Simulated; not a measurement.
# Mn4O8Li2, PBE +U: a self-consistent calculation at fixed positions

Program: an electronic-structure code (development build), plane waves with its own PAW datasets. The cell is a known structure type with other elements put in, at an estimated volume. It was generated, and needn't be a real material.

## Input

Lengths are in Å, energies in eV and positions fractional. Keys for the starting density, mixing and convergence are left out.

```yaml
crystal:
  lattice:
    - [0.0, 5.4636254, 0.0]
    - [3.9249622, -2.7318127, 4.08459203]
    - [2.43722779, 0.0, -4.08459203]
  atoms:
    - { symbol: Mn, position: [0.6153, 0.4974, 0.2698], spin: 4.5 }
    - { symbol: Mn, position: [0.1179, 0.5026, 0.2302], spin: 4.5 }
    - { symbol: Mn, position: [0.3847, 0.5026, 0.7302], spin: 4.5 }
    - { symbol: Mn, position: [0.8821, 0.4974, 0.7698], spin: 4.5 }
    - { symbol: O, position: [0.4762, 0.7044, 0.4824] }
    - { symbol: O, position: [0.7718, 0.2956, 0.0176] }
    - { symbol: O, position: [0.5238, 0.2956, 0.5176] }
    - { symbol: O, position: [0.2282, 0.7044, 0.9824] }
    - { symbol: O, position: [0.2894, 0.3228, 0.0318] }
    - { symbol: O, position: [0.9666, 0.6772, 0.4682] }
    - { symbol: O, position: [0.7106, 0.6772, 0.9682] }
    - { symbol: O, position: [0.0334, 0.3228, 0.5318] }
    - { symbol: Li, position: [0.301, 0.0, 0.75] }
    - { symbol: Li, position: [0.699, 0.0, 0.25] }
kpoints:
  mp_grid: { grid: [4, 4, 4], shift: [0.0, 0.5, 0.0] }
magnetization:
  spin_polarized: true
scf:
  occupations: { method: fermi_dirac, width: 0.0176 }
hamiltonian:
  pseudopotentials: { kind: paw }
  xc: pbe
  hubbard:
    projectors: all-electron-ortho-atomic
    sites: [{ species: Mn, l: d, u_eff: 2.28 }]
basis:
  ecutwfc: 420
```

## Result

- Free energy: -20541.8701 eV per cell, -1467.2764 eV per atom (its zero depends on the PAW datasets)
- Energy extrapolated to zero smearing: -20541.8701 eV per cell
- Valence electrons: 114
- k-points at the start of the run: 22
- Spin: collinear
- Total spin moment of the cell: about 10.0 μB

Electrons near each atom are the smooth valence density's integral over a sphere (radii in Å: Mn 1.40, O 0.95, Li 1.40). The spheres may overlap, only waves up to 11 Å⁻¹ are summed, and the values aren't ionic charges. The spin moments are the program's own, from other spheres that don't overlap.

| Atom | Electrons | Spin moment, μB |
|---|---|---|
| Mn 1 | 16.24 | 2.06 |
| Mn 2 | 16.24 | 2.06 |
| Mn 3 | 16.24 | 2.06 |
| Mn 4 | 16.24 | 2.06 |
| O 5 | 5.76 | 0.03 |
| O 6 | 5.76 | 0.03 |
| O 7 | 5.76 | 0.03 |
| O 8 | 5.76 | 0.03 |
| O 9 | 5.80 | 0.03 |
| O 10 | 5.80 | 0.03 |
| O 11 | 5.80 | 0.03 |
| O 12 | 5.80 | 0.03 |
| Li 13 | 2.66 | 0.00 |
| Li 14 | 2.66 | 0.00 |

Long-wave Fourier components of the smooth valence density, as the integral over the cell of the density times exp(-iG·r), in electrons:

| h k l | d, Å | Re | Im |
|---|---|---|---|
| 0 1 0 | 5.463 | -63.4 | 0.00 |
| 1 0 0 | 4.887 | -2.97 | 0.00 |
| 1 -1 0 | 4.887 | -2.97 | 0.00 |
| 1 0 -1 | 3.561 | 0.46 | 0.00 |
| 1 -1 1 | 3.561 | -0.46 | 0.00 |
| 1 0 1 | 3.163 | 5.91 | 0.00 |
| 1 -1 -1 | 3.163 | -5.91 | 0.00 |
| 1 1 0 | 3.031 | -0.84 | 0.00 |
| 1 -2 0 | 3.031 | -0.84 | 0.00 |
| 1 1 -1 | 2.831 | -5.92 | 0.00 |
| 1 -2 1 | 2.831 | 5.92 | 0.00 |
| 2 -1 0 | 2.732 | -7.41 | 0.00 |
| 0 2 0 | 2.732 | 17.8 | 0.00 |
| 2 0 0 | 2.443 | 1.32 | 0.00 |

This state isn't known to be the ground state.
